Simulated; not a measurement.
# Zn4Te4S4, LDA with spin-orbit coupling: a self-consistent calculation at fixed positions

Program: an electronic-structure code (development build), plane waves with its own PAW datasets. The cell is a known structure type with other elements put in, at an estimated volume. It was generated, and needn't be a real material.

## Input

Lengths are in Å, energies in eV and positions fractional. Keys for the starting density, mixing and convergence are left out.

```yaml
crystal:
  lattice:
    - [6.208433, 0.0, 0.0]
    - [0.0, 6.208433, 0.0]
    - [0.0, 0.0, 6.208433]
  atoms:
    - { symbol: Zn, position: [0.0, 0.0, 0.0] }
    - { symbol: Zn, position: [0.5, 0.0, 0.5] }
    - { symbol: Zn, position: [0.5, 0.5, 0.0] }
    - { symbol: Zn, position: [0.0, 0.5, 0.5] }
    - { symbol: Te, position: [0.6118, 0.6118, 0.6118] }
    - { symbol: Te, position: [0.8882, 0.3882, 0.1118] }
    - { symbol: Te, position: [0.1118, 0.8882, 0.3882] }
    - { symbol: Te, position: [0.3882, 0.1118, 0.8882] }
    - { symbol: S, position: [0.3882, 0.3882, 0.3882] }
    - { symbol: S, position: [0.1118, 0.6118, 0.8882] }
    - { symbol: S, position: [0.8882, 0.1118, 0.6118] }
    - { symbol: S, position: [0.6118, 0.8882, 0.1118] }
kpoints:
  mp_grid: { grid: [3, 3, 3], shift: [0.5, 0.5, 0.5] }
magnetization:
  noncollinear: true
  spin_orbit: true
scf:
  occupations: { method: fermi_dirac, width: 0.1372 }
hamiltonian:
  pseudopotentials: { kind: paw_fr }
  xc: lda
basis:
  ecutwfc: 420
```

## Result

- Free energy: -43785.0471 eV per cell, -3648.7539 eV per atom (its zero depends on the PAW datasets)
- Energy extrapolated to zero smearing: -43785.0368 eV per cell
- Valence electrons: 136
- k-points at the start of the run: 4
- Spin: spinor wavefunctions, with every site's spin moment under 0.01 μB

Electrons near each atom are the smooth valence density's integral over a sphere (radii in Å: Zn 1.40, Te 1.40, S 1.32). The spheres may overlap, only waves up to 11 Å⁻¹ are summed, and the values aren't ionic charges.

| Atom | Electrons |
|---|---|
| Zn 1 | 11.42 |
| Zn 2 | 11.42 |
| Zn 3 | 11.42 |
| Zn 4 | 11.42 |
| Te 5 | 14.28 |
| Te 6 | 14.28 |
| Te 7 | 14.28 |
| Te 8 | 14.28 |
| S 9 | 5.30 |
| S 10 | 5.30 |
| S 11 | 5.30 |
| S 12 | 5.30 |

Long-wave Fourier components of the smooth valence density, as its integral over the cell times exp(-iG·r), in electrons:

| h k l | d, Å | Re | Im |
|---|---|---|---|
| 0 1 1 | 4.390 | 0.00 | -15.9 |
| 0 1 -1 | 4.390 | 0.00 | -15.9 |
| 1 0 1 | 4.390 | 0.00 | -15.9 |
| 1 0 -1 | 4.390 | 0.00 | 15.9 |
| 1 1 0 | 4.390 | 0.00 | -15.9 |
| 1 -1 0 | 4.390 | 0.00 | -15.9 |
| 1 1 1 | 3.584 | 11.8 | -7.97 |
| 1 1 -1 | 3.584 | 11.8 | 7.97 |
| 1 -1 1 | 3.584 | 11.8 | 7.97 |
| 1 -1 -1 | 3.584 | 11.8 | -7.97 |
| 0 0 2 | 3.104 | 42.5 | 0.00 |
| 0 2 0 | 3.104 | 42.5 | 0.00 |
| 2 0 0 | 3.104 | 42.5 | 0.00 |
| 0 1 2 | 2.776 | 0.00 | 19.4 |

This state isn't known to be the ground state.
